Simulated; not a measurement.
# Pr2P2, PBE: a self-consistent calculation at fixed positions

Program: an electronic-structure code (development build), plane waves with its own PAW datasets. The cell is a known structure type with other elements put in, at an estimated volume. It was generated, and needn't be a real material.

## Input

Lengths are in Å, energies in eV and positions fractional. Keys for the starting density, mixing and convergence are left out.

```yaml
crystal:
  lattice:
    - [5.74594385, 2.87297192, 2.87297192]
    - [2.87297192, 5.74594385, 2.87297192]
    - [2.87297192, 2.87297192, 5.74594385]
  atoms:
    - { symbol: Pr, position: [0.0, 0.0, 0.0], spin: 2.0 }
    - { symbol: Pr, position: [0.5, 0.5, 0.5], spin: 2.0 }
    - { symbol: P, position: [0.25, 0.25, 0.25] }
    - { symbol: P, position: [0.75, 0.75, 0.75] }
kpoints:
  mp_grid: { grid: [5, 5, 5], shift: [0.0, 0.0, 0.0] }
magnetization:
  spin_polarized: true
scf:
  occupations: { method: fermi_dirac }
hamiltonian:
  pseudopotentials: { kind: paw }
  xc: pbe
basis:
  ecutwfc: 420
```

## Result

- Free energy: -15386.5531 eV per cell, -3846.6383 eV per atom (its zero depends on the PAW datasets)
- Energy extrapolated to zero smearing: -15386.3655 eV per cell
- Valence electrons: 36
- k-points at the start of the run: 63 (the crystal's symmetry wasn't imposed)
- Spin: collinear
- Total spin moment of the cell: about 3.8 μB

Electrons near each atom are the smooth valence density's integral over a sphere (radii in Å: Pr 1.40, P 1.39). The spheres may overlap, only waves up to 11 Å⁻¹ are summed, and the values aren't ionic charges. The spin moments are the program's own, from other spheres that don't overlap.

| Atom | Electrons | Spin moment, μB |
|---|---|---|
| Pr 1 | 10.46 | 1.85 |
| Pr 2 | 10.46 | 1.85 |
| P 3 | 4.64 | -0.08 |
| P 4 | 4.64 | -0.08 |

Long-wave Fourier components of the smooth valence density, as its integral over the cell times exp(-iG·r), in electrons:

| h k l | d, Å | Re | Im |
|---|---|---|---|
| 0 1 1 | 3.317 | 8.24 | 0.00 |
| 1 1 0 | 3.317 | 8.24 | 0.00 |
| 1 0 1 | 3.317 | 8.24 | 0.00 |
| 2 2 2 | 3.317 | 8.26 | 0.00 |
| 1 2 1 | 2.873 | 13.8 | 0.00 |
| 2 1 1 | 2.873 | 13.8 | 0.00 |
| 1 1 2 | 2.873 | 13.8 | 0.00 |
| 0 1 -1 | 2.031 | 5.72 | 0.00 |
| 1 0 -1 | 2.031 | 5.72 | 0.00 |
| 1 -1 0 | 2.031 | 5.72 | 0.00 |
| 3 3 2 | 2.031 | 5.72 | 0.00 |
| 2 3 3 | 2.031 | 5.72 | 0.00 |
| 3 2 3 | 2.031 | 5.72 | 0.00 |
| 0 0 2 | 1.732 | 2.96 | 0.00 |

This state isn't known to be the ground state. An open f shell has many self-consistent states, and a run often ends in a higher one.
